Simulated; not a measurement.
# Cu2S3, PBE: a self-consistent calculation at fixed positions

Program: an electronic-structure code (development build), plane waves with its own PAW datasets. The cell is a known structure type with other elements put in, at an estimated volume. It was generated, and needn't be a real material.

## Input

Lengths are in Å, energies in eV and positions fractional. Keys for the starting density, mixing and convergence are left out.

```yaml
crystal:
  lattice:
    - [1.76346679, 3.05441067, 0.0]
    - [-1.76346679, 3.05441067, 0.0]
    - [0.0, -2.03627411, 8.12593267]
  atoms:
    - { symbol: Cu, position: [0.4008, 0.4008, 0.2024] }
    - { symbol: Cu, position: [0.5992, 0.5992, 0.7976] }
    - { symbol: S, position: [0.0, 0.0, 0.0] }
    - { symbol: S, position: [0.2117, 0.2117, 0.6351] }
    - { symbol: S, position: [0.7883, 0.7883, 0.3649] }
kpoints:
  mp_grid: { grid: [6, 6, 3], shift: [0.0, 0.0, 0.0] }
magnetization:
  spin_polarized: false
scf:
  occupations: { method: fermi_dirac, width: 0.0204 }
  lower_state_search: "off"
hamiltonian:
  pseudopotentials: { kind: paw }
  xc: pbe
basis:
  ecutwfc: 420
```

## Result

- Free energy: -15955.6678 eV per cell, -3191.1336 eV per atom (its zero depends on the PAW datasets)
- Energy extrapolated to zero smearing: -15955.6636 eV per cell
- Valence electrons: 56
- k-points at the start of the run: 34
- Spin: not polarised

Electrons near each atom are the smooth valence density's integral over a sphere (radii in Å: Cu 1.40, S 1.32). The spheres may overlap, only waves up to 11 Å⁻¹ are summed, and the values aren't ionic charges.

| Atom | Electrons |
|---|---|
| Cu 1 | 18.39 |
| Cu 2 | 18.39 |
| S 3 | 5.14 |
| S 4 | 5.11 |
| S 5 | 5.11 |

Long-wave Fourier components of the smooth valence density, as its integral over the cell times exp(-iG·r), in electrons:

| h k l | d, Å | Re | Im |
|---|---|---|---|
| 0 0 1 | 8.126 | 8.98 | 0.00 |
| 0 0 2 | 4.063 | -23.9 | 0.00 |
| 0 1 0 | 3.031 | -19.8 | 0.00 |
| 1 0 0 | 3.031 | -19.8 | 0.00 |
| 1 1 -1 | 3.031 | -19.8 | 0.00 |
| 0 1 -1 | 2.963 | 7.28 | 0.00 |
| 1 0 -1 | 2.963 | 7.28 | 0.00 |
| 1 1 0 | 2.963 | 7.28 | 0.00 |
| 0 1 1 | 2.731 | -17.5 | 0.00 |
| 1 0 1 | 2.731 | -17.5 | 0.00 |
| 1 1 -2 | 2.731 | -17.5 | 0.00 |
| 0 0 3 | 2.709 | -15.9 | 0.00 |
| 0 1 -2 | 2.588 | 32.3 | 0.00 |
| 1 1 1 | 2.588 | 32.2 | 0.00 |

This state isn't known to be the ground state.
